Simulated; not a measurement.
# Y2Ge2Al, PBEsol: a self-consistent calculation at fixed positions

Program: an electronic-structure code (development build), plane waves with its own PAW datasets. The cell is a crystal's, with a point defect. It was generated, and needn't be a real material.

## Input

Lengths are in Å, energies in eV and positions fractional. Keys for the starting density, mixing and convergence are left out.

```yaml
crystal:
  lattice:
    - [4.076371, 0.06474, 0.012938]
    - [1.954751, -5.177015, -0.044836]
    - [-0.018414, -0.056658, -5.91723]
  atoms:
    - { symbol: "Y", position: [0.291098, 0.390426, 0.750714] }
    - { symbol: "Y", position: [0.687587, 0.636443, 0.265362] }
    - { symbol: Ge, position: [0.608093, 0.794461, 0.772385] }
    - { symbol: Ge, position: [0.40162, 0.218308, 0.268152] }
    - { symbol: Al, position: [0.978284, 0.009328, 0.522143] }
kpoints:
  mp_grid: { grid: [5, 4, 3], shift: [0.0, 0.5, 0.5] }
magnetization:
  spin_polarized: false
scf:
  occupations: { method: fermi_dirac }
  lower_state_search: "off"
hamiltonian:
  pseudopotentials: { kind: paw }
  xc: pbesol
basis:
  ecutwfc: 420
```

## Result

- Free energy: -16624.1632 eV per cell, -3324.8326 eV per atom (its zero depends on the PAW datasets)
- Energy extrapolated to zero smearing: -16624.0989 eV per cell
- Valence electrons: 53
- k-points at the start of the run: 30
- Spin: not polarised

Electrons near each atom are the smooth valence density's integral over a sphere (radii in Å: Y 1.40, Ge 1.40, Al 1.40). The spheres may overlap, only waves up to 11 Å⁻¹ are summed, and the values aren't ionic charges.

| Atom | Electrons |
|---|---|
| Y 1 | 8.85 |
| Y 2 | 8.84 |
| Ge 3 | 12.97 |
| Ge 4 | 12.95 |
| Al 5 | 2.02 |

Long-wave Fourier components of the smooth valence density, as the integral over the cell of the density times exp(-iG·r), in electrons:

| h k l | d, Å | Re | Im |
|---|---|---|---|
| 0 0 1 | 5.916 | -2.47 | 0.28 |
| 0 1 0 | 5.207 | -4.17 | 0.66 |
| 0 1 1 | 3.946 | -12.4 | 2.45 |
| 0 1 -1 | 3.872 | 11.5 | 2.11 |
| 1 0 0 | 3.836 | -20.7 | 0.41 |
| 1 1 0 | 3.754 | -21.5 | 1.39 |
| 1 0 -1 | 3.237 | 0.88 | -0.27 |
| 1 0 1 | 3.200 | -2.09 | 2.13 |
| 1 1 1 | 3.172 | 1.90 | -1.77 |
| 1 1 -1 | 3.168 | -3.20 | -0.54 |
| 0 0 2 | 2.958 | -28.2 | 5.73 |
| 1 -1 0 | 2.685 | 15.5 | 1.33 |
| 0 2 0 | 2.603 | -15.1 | 1.18 |
| 1 2 0 | 2.602 | 15.9 | -1.69 |

This state isn't known to be the ground state.
